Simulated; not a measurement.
# Br2O2Dy2, PBE0: a self-consistent calculation at fixed positions

Program: an electronic-structure code (development build), plane waves with its own PAW datasets. The cell is a known structure type with other elements put in, at an estimated volume. It was generated, and needn't be a real material.

## Input

Lengths are in Å, energies in eV and positions fractional. Keys for the starting density, mixing and convergence are left out.

```yaml
crystal:
  lattice:
    - [3.92151731, 0.0, 0.0]
    - [0.0, 3.92151731, 0.0]
    - [0.0, 0.0, 7.85695025]
  atoms:
    - { symbol: Br, position: [0.5, 0.0, 0.655] }
    - { symbol: Br, position: [0.0, 0.5, 0.345] }
    - { symbol: O, position: [0.0, 0.0, 0.0] }
    - { symbol: O, position: [0.5, 0.5, 0.0] }
    - { symbol: Dy, position: [0.5, 0.0, 0.1464], spin: 5.0 }
    - { symbol: Dy, position: [0.0, 0.5, 0.8536], spin: -5.0 }
kpoints:
  mp_grid: { grid: [5, 5, 3], shift: [0, 0, 0] }
magnetization:
  spin_polarized: true
scf:
  occupations: { method: fermi_dirac, width: 0.1111 }
hamiltonian:
  pseudopotentials: { kind: paw }
  xc: pbe0
basis:
  ecutwfc: 420
```

## Result

- Free energy: -27926.7270 eV per cell, -4654.4545 eV per atom (its zero depends on the PAW datasets)
- Energy extrapolated to zero smearing: -27926.7270 eV per cell
- Valence electrons: 66
- k-points at the start of the run: 12
- Spin: collinear
- Total spin moment of the cell: about 0.0 μB

Electrons near each atom are the smooth valence density's integral over a sphere (radii in Å: Br 1.40, O 0.95, Dy 1.40). The spheres may overlap, only waves up to 11 Å⁻¹ are summed, and the values aren't ionic charges. The spin moments are the program's own, from other spheres that don't overlap.

| Atom | Electrons | Spin moment, μB |
|---|---|---|
| Br 1 | 6.14 | 0.00 |
| Br 2 | 6.14 | 0.00 |
| O 3 | 5.78 | 0.00 |
| O 4 | 5.78 | 0.00 |
| Dy 5 | 17.72 | 4.93 |
| Dy 6 | 17.72 | -4.93 |

Long-wave Fourier components of the smooth valence density, as its integral over the cell times exp(-iG·r), in electrons:

| h k l | d, Å | Re | Im |
|---|---|---|---|
| 0 0 1 | 7.857 | 26.8 | 0.00 |
| 0 0 2 | 3.929 | -0.33 | 0.00 |
| 0 1 1 | 3.509 | 0.00 | -15.7 |
| 0 1 -1 | 3.509 | 0.00 | 15.7 |
| 1 0 1 | 3.509 | 0.00 | 15.7 |
| 1 0 -1 | 3.509 | 0.00 | -15.7 |
| 0 1 2 | 2.775 | 0.00 | -27.4 |
| 0 1 -2 | 2.775 | 0.00 | 27.4 |
| 1 0 2 | 2.775 | 0.00 | 27.4 |
| 1 0 -2 | 2.775 | 0.00 | -27.4 |
| 1 1 0 | 2.773 | -19.7 | 0.00 |
| 1 -1 0 | 2.773 | -19.7 | 0.00 |
| 0 0 3 | 2.619 | -8.60 | 0.00 |
| 1 1 1 | 2.615 | -2.97 | 0.00 |

This state isn't known to be the ground state. A hybrid can settle in a wrong state on a partly filled d or f shell, so these values are doubtful.
